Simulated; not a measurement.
# Mg4Sn4Sr4, BLYP: a self-consistent calculation at fixed positions

Program: an electronic-structure code (development build), plane waves with its own PAW datasets. The cell is a known structure type with other elements put in, at an estimated volume, with no exact symmetry. It was generated, and needn't be a real material.

## Input

Lengths are in Å, energies in eV and positions fractional. Keys for the starting density, mixing and convergence are left out.

```yaml
crystal:
  lattice:
    - [8.05756975, 0.02007437, 0.01753678]
    - [0.01207408, 4.70173348, 0.04855236]
    - [0.01875862, 0.08634836, 8.64029787]
  atoms:
    - { symbol: Mg, position: [0.660761, 0.296924, 0.079379] }
    - { symbol: Mg, position: [0.839778, 0.660184, 0.533535] }
    - { symbol: Mg, position: [0.097878, 0.281671, 0.416842] }
    - { symbol: Mg, position: [0.358322, 0.722024, 0.954475] }
    - { symbol: Sn, position: [0.28724, 0.20837, 0.099632] }
    - { symbol: Sn, position: [0.22444, 0.805927, 0.584027] }
    - { symbol: Sn, position: [0.744304, 0.254423, 0.420789] }
    - { symbol: Sn, position: [0.675037, 0.781347, 0.941143] }
    - { symbol: Sr, position: [0.491389, 0.196551, 0.711025] }
    - { symbol: Sr, position: [0.954395, 0.698929, 0.198087] }
    - { symbol: Sr, position: [0.981803, 0.235959, 0.845858] }
    - { symbol: Sr, position: [0.509895, 0.696664, 0.298548] }
kpoints:
  mp_grid: { grid: [3, 4, 2], shift: [0.0, 0.5, 0.5] }
magnetization:
  spin_polarized: false
scf:
  occupations: { method: gaussian, width: 0.2446 }
  lower_state_search: "off"
hamiltonian:
  pseudopotentials: { kind: paw }
  xc: blyp
basis:
  ecutwfc: 420
```

## Result

- Free energy: -46098.2461 eV per cell, -3841.5205 eV per atom (its zero depends on the PAW datasets)
- Energy extrapolated to zero smearing: -46098.2237 eV per cell
- Valence electrons: 136
- k-points at the start of the run: 12
- Spin: not polarised

Electrons near each atom are the smooth valence density's integral over a sphere (radii in Å: Mg 1.40, Sn 1.40, Sr 1.40). The spheres may overlap, only waves up to 11 Å⁻¹ are summed, and the values aren't ionic charges.

| Atom | Electrons |
|---|---|
| Mg 1 | 9.18 |
| Mg 2 | 9.20 |
| Mg 3 | 8.99 |
| Mg 4 | 9.15 |
| Sn 5 | 12.47 |
| Sn 6 | 12.38 |
| Sn 7 | 12.65 |
| Sn 8 | 12.64 |
| Sr 9 | 8.11 |
| Sr 10 | 8.15 |
| Sr 11 | 8.04 |
| Sr 12 | 8.15 |

Long-wave Fourier components of the smooth valence density, as the integral over the cell of the density times exp(-iG·r), in electrons:

| h k l | d, Å | Re | Im |
|---|---|---|---|
| 0 0 1 | 8.639 | 2.96 | -8.14 |
| 1 0 0 | 8.057 | -5.89 | 5.68 |
| 1 0 1 | 5.905 | -13.4 | -3.43 |
| 1 0 -1 | 5.880 | -22.7 | 0.42 |
| 0 1 0 | 4.701 | -3.12 | -1.68 |
| 0 0 2 | 4.319 | 26.5 | 0.83 |
| 0 1 1 | 4.165 | -5.24 | 9.31 |
| 0 1 -1 | 4.094 | 11.8 | -6.90 |
| 1 1 0 | 4.069 | -1.93 | -13.5 |
| 1 -1 0 | 4.052 | -5.60 | -4.37 |
| 2 0 0 | 4.029 | -17.6 | -2.71 |
| 1 0 2 | 3.814 | -15.8 | 8.32 |
| 1 0 -2 | 3.800 | 17.1 | 1.20 |
| 1 1 1 | 3.710 | -8.47 | 2.82 |

This state isn't known to be the ground state.
